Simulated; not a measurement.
# Au3In3Ce3, a composed functional: a self-consistent calculation at fixed positions

Program: an electronic-structure code (development build), plane waves with its own PAW datasets. The cell is a known structure type with other elements put in, at an estimated volume. It was generated, and needn't be a real material.

## Input

Lengths are in Å, energies in eV and positions fractional. Keys for the starting density, mixing and convergence are left out.

```yaml
crystal:
  lattice:
    - [3.8407499, 6.65237217, 0.0]
    - [-3.8407499, 6.65237217, 0.0]
    - [0.0, 0.0, 4.02492307]
  atoms:
    - { symbol: Au, position: [0.3333, 0.3334, 0.0] }
    - { symbol: Au, position: [0.6667, 0.6666, 0.0] }
    - { symbol: In, position: [0.245, 0.755, 0.0] }
    - { symbol: In, position: [0.755, 0.0, 0.0] }
    - { symbol: In, position: [0.0, 0.245, 0.0] }
    - { symbol: Ce, position: [0.585, 0.415, 0.5] }
    - { symbol: Ce, position: [0.415, 0.0, 0.5] }
    - { symbol: Ce, position: [0.0, 0.585, 0.5] }
    - { symbol: Au, position: [0.0, 0.0, 0.5] }
kpoints:
  mp_grid: { grid: [3, 3, 5], shift: [0.0, 0.0, 0.0] }
magnetization:
  spin_polarized: false
scf:
  occupations: { method: fermi_dirac, width: 0.1082 }
  lower_state_search: "off"
hamiltonian:
  pseudopotentials: { kind: paw }
  xc:
    exchange: { pbe: { weight: 1.0, kappa: 0.844, mu: 0.2071 } }
    correlation: { pbe: { weight: 1.0, beta: 0.0822 } }
basis:
  ecutwfc: 420
```

## Result

- Free energy: -75788.9774 eV per cell, -8420.9975 eV per atom (its zero depends on the PAW datasets)
- Energy extrapolated to zero smearing: -75788.5443 eV per cell
- Valence electrons: 132
- k-points at the start of the run: 12
- Spin: not polarised

Electrons near each atom are the smooth valence density's integral over a sphere (radii in Å: Au 1.40, In 1.40, Ce 1.40). The spheres may overlap, only waves up to 11 Å⁻¹ are summed, and the values aren't ionic charges.

| Atom | Electrons |
|---|---|
| Au 1 | 17.97 |
| Au 2 | 17.97 |
| In 3 | 11.61 |
| In 4 | 11.61 |
| In 5 | 11.61 |
| Ce 6 | 9.36 |
| Ce 7 | 9.36 |
| Ce 8 | 9.36 |
| Au 9 | 18.05 |

Long-wave Fourier components of the smooth valence density, as its integral over the cell times exp(-iG·r), in electrons:

| h k l | d, Å | Re | Im |
|---|---|---|---|
| 0 1 0 | 6.652 | 5.17 | 0.00 |
| 1 0 0 | 6.652 | 5.19 | 0.00 |
| 1 1 0 | 6.652 | 5.19 | 0.00 |
| 0 0 1 | 4.025 | 22.1 | 0.00 |
| 1 2 0 | 3.841 | 25.5 | 5.43 |
| 1 -1 0 | 3.841 | 25.5 | 5.43 |
| 2 1 0 | 3.841 | 25.5 | -5.43 |
| 0 1 1 | 3.444 | -13.1 | 0.00 |
| 0 1 -1 | 3.444 | -13.1 | 0.00 |
| 1 0 1 | 3.444 | -13.1 | 0.00 |
| 1 0 -1 | 3.444 | -13.1 | 0.00 |
| 1 1 1 | 3.444 | -13.1 | 0.00 |
| 1 1 -1 | 3.444 | -13.1 | 0.00 |
| 0 2 0 | 3.326 | 2.25 | 0.00 |

This state isn't known to be the ground state.
